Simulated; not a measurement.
# Te6Mo6Ag, PBE: a self-consistent calculation at fixed positions

Program: an electronic-structure code (development build), plane waves with its own PAW datasets. The cell is disordered. It was generated, and needn't be a real material.

## Input

Lengths are in Å, energies in eV and positions fractional. Keys for the starting density, mixing and convergence are left out.

```yaml
crystal:
  lattice:
    - [6.730481, 1.827534, -1.482869]
    - [-0.988868, 6.461495, 0.40589]
    - [1.087023, 0.052353, 6.84029]
  atoms:
    - { symbol: Te, position: [0.52632, 0.93856, 0.183107] }
    - { symbol: Te, position: [0.580181, 0.328719, 0.014155] }
    - { symbol: Mo, position: [0.525139, 0.931367, 0.606905] }
    - { symbol: Mo, position: [0.866738, 0.09376, 0.806786] }
    - { symbol: Ag, position: [0.040901, 0.346411, 0.512622] }
    - { symbol: Mo, position: [0.101193, 0.104452, 0.183079] }
    - { symbol: Mo, position: [0.330462, 0.570143, 0.261201] }
    - { symbol: Te, position: [0.75263, 0.545576, 0.720417] }
    - { symbol: Te, position: [0.657704, 0.287093, 0.414105] }
    - { symbol: Te, position: [0.901612, 0.733747, 0.084297] }
    - { symbol: Te, position: [0.371203, 0.47533, 0.677346] }
    - { symbol: Mo, position: [0.009598, 0.803032, 0.506383] }
    - { symbol: Mo, position: [0.240672, 0.827937, 0.886972] }
kpoints:
  mp_grid: { grid: [3, 3, 3], shift: [0.5, 0.0, 0.5] }
magnetization:
  spin_polarized: false
scf:
  occupations: { method: fermi_dirac }
  lower_state_search: "off"
hamiltonian:
  pseudopotentials: { kind: paw }
  xc: pbe
basis:
  ecutwfc: 420
```

## Result

- Free energy: -79190.7890 eV per cell, -6091.5992 eV per atom (its zero depends on the PAW datasets)
- Energy extrapolated to zero smearing: -79190.5234 eV per cell
- Valence electrons: 199
- k-points at the start of the run: 14
- Spin: not polarised

Electrons near each atom are the smooth valence density's integral over a sphere (radii in Å: Te 1.40, Mo 1.40, Ag 1.40). The spheres may overlap, only waves up to 11 Å⁻¹ are summed, and the values aren't ionic charges.

| Atom | Electrons |
|---|---|
| Te 1 | 14.12 |
| Te 2 | 14.24 |
| Mo 3 | 12.27 |
| Mo 4 | 12.34 |
| Ag 5 | 18.12 |
| Mo 6 | 12.21 |
| Mo 7 | 12.29 |
| Te 8 | 14.23 |
| Te 9 | 14.20 |
| Te 10 | 14.06 |
| Te 11 | 14.18 |
| Mo 12 | 12.20 |
| Mo 13 | 12.33 |

Long-wave Fourier components of the smooth valence density, as its integral over the cell times exp(-iG·r), in electrons:

| h k l | d, Å | Re | Im |
|---|---|---|---|
| 1 0 0 | 7.083 | -2.22 | 8.63 |
| 0 0 1 | 6.907 | -10.4 | 3.62 |
| 0 1 0 | 6.510 | -5.81 | -0.73 |
| 1 0 -1 | 5.101 | 0.97 | -0.80 |
| 1 1 0 | 5.052 | 19.5 | 7.11 |
| 0 1 1 | 4.862 | 14.4 | 2.21 |
| 1 0 1 | 4.803 | -17.6 | 4.51 |
| 0 1 -1 | 4.622 | 19.2 | 25.2 |
| 1 -1 0 | 4.570 | -7.43 | -3.70 |
| 1 1 -1 | 4.084 | 6.06 | -4.56 |
| 1 1 1 | 4.071 | 19.1 | 11.3 |
| 1 -1 -1 | 3.949 | 10.1 | -23.6 |
| 1 -1 1 | 3.687 | 9.10 | -18.2 |
| 2 0 0 | 3.542 | 21.5 | -5.16 |

This state isn't known to be the ground state.
